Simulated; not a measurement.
# SnLuAu, HSE06 with spin-orbit coupling: a self-consistent calculation at fixed positions

Program: an electronic-structure code (development build), plane waves with its own PAW datasets. The cell is strained, with displaced atoms. It was generated, and needn't be a real material.

## Input

Lengths are in Å, energies in eV and positions fractional. Keys for the starting density, mixing and convergence are left out.

```yaml
crystal:
  lattice:
    - [0.034304, 3.396217, 3.388734]
    - [3.328562, 0.015616, 3.407422]
    - [3.327152, 3.413494, 0.017026]
  atoms:
    - { symbol: Sn, position: [0.088474, 0.985069, 0.925102] }
    - { symbol: Lu, position: [0.456232, 0.538041, 0.510767] }
    - { symbol: Au, position: [0.265629, 0.268899, 0.260095] }
kpoints:
  mp_grid: { grid: [3, 3, 3], shift: [0, 0, 0] }
magnetization:
  noncollinear: true
  spin_orbit: true
scf:
  occupations: { method: methfessel_paxton, width: 0.0153 }
hamiltonian:
  pseudopotentials: { kind: paw_fr }
  xc: hse06
basis:
  ecutwfc: 420
```

## Result

The hybrid ran on the mesh above. Its free energy and density were then corrected to a 5×5×5 mesh, by adding the change that a PBE run showed between the two meshes.

- Free energy: -33927.4466 eV per cell, -11309.1489 eV per atom (its zero depends on the PAW datasets)
- Valence electrons: 58
- k-points at the start of the run: 14
- Spin: spinor wavefunctions, with every site's spin moment under 0.01 μB

Electrons near each atom are the smooth valence density's integral over a sphere (radii in Å: Sn 1.40, Lu 1.40, Au 1.40). The spheres may overlap, only waves up to 11 Å⁻¹ are summed, and the values aren't ionic charges.

| Atom | Electrons |
|---|---|
| Sn 1 | 12.35 |
| Lu 2 | 22.83 |
| Au 3 | 18.05 |

Long-wave Fourier components of the smooth valence density, as the integral over the cell of the density times exp(-iG·r), in electrons:

| h k l | d, Å | Re | Im |
|---|---|---|---|
| 1 1 1 | 3.912 | -5.63 | 14.3 |
| 0 1 0 | 3.887 | -10.7 | -8.51 |
| 0 0 1 | 3.885 | -11.5 | -8.31 |
| 1 0 0 | 3.858 | -11.7 | -24.5 |
| 1 0 1 | 3.397 | 14.1 | 5.10 |
| 1 1 0 | 3.389 | 13.7 | -0.55 |
| 0 1 1 | 3.310 | 12.2 | 1.54 |
| 0 1 -1 | 2.400 | 29.7 | -5.39 |
| 2 1 1 | 2.399 | 28.4 | -3.20 |
| 1 1 2 | 2.382 | 28.8 | -1.58 |
| 1 2 1 | 2.381 | 28.8 | -6.78 |
| 1 -1 0 | 2.359 | 26.7 | 3.52 |
| 1 0 -1 | 2.356 | 25.9 | -0.82 |
| 2 1 2 | 2.050 | -10.5 | -9.14 |

This state isn't known to be the ground state.
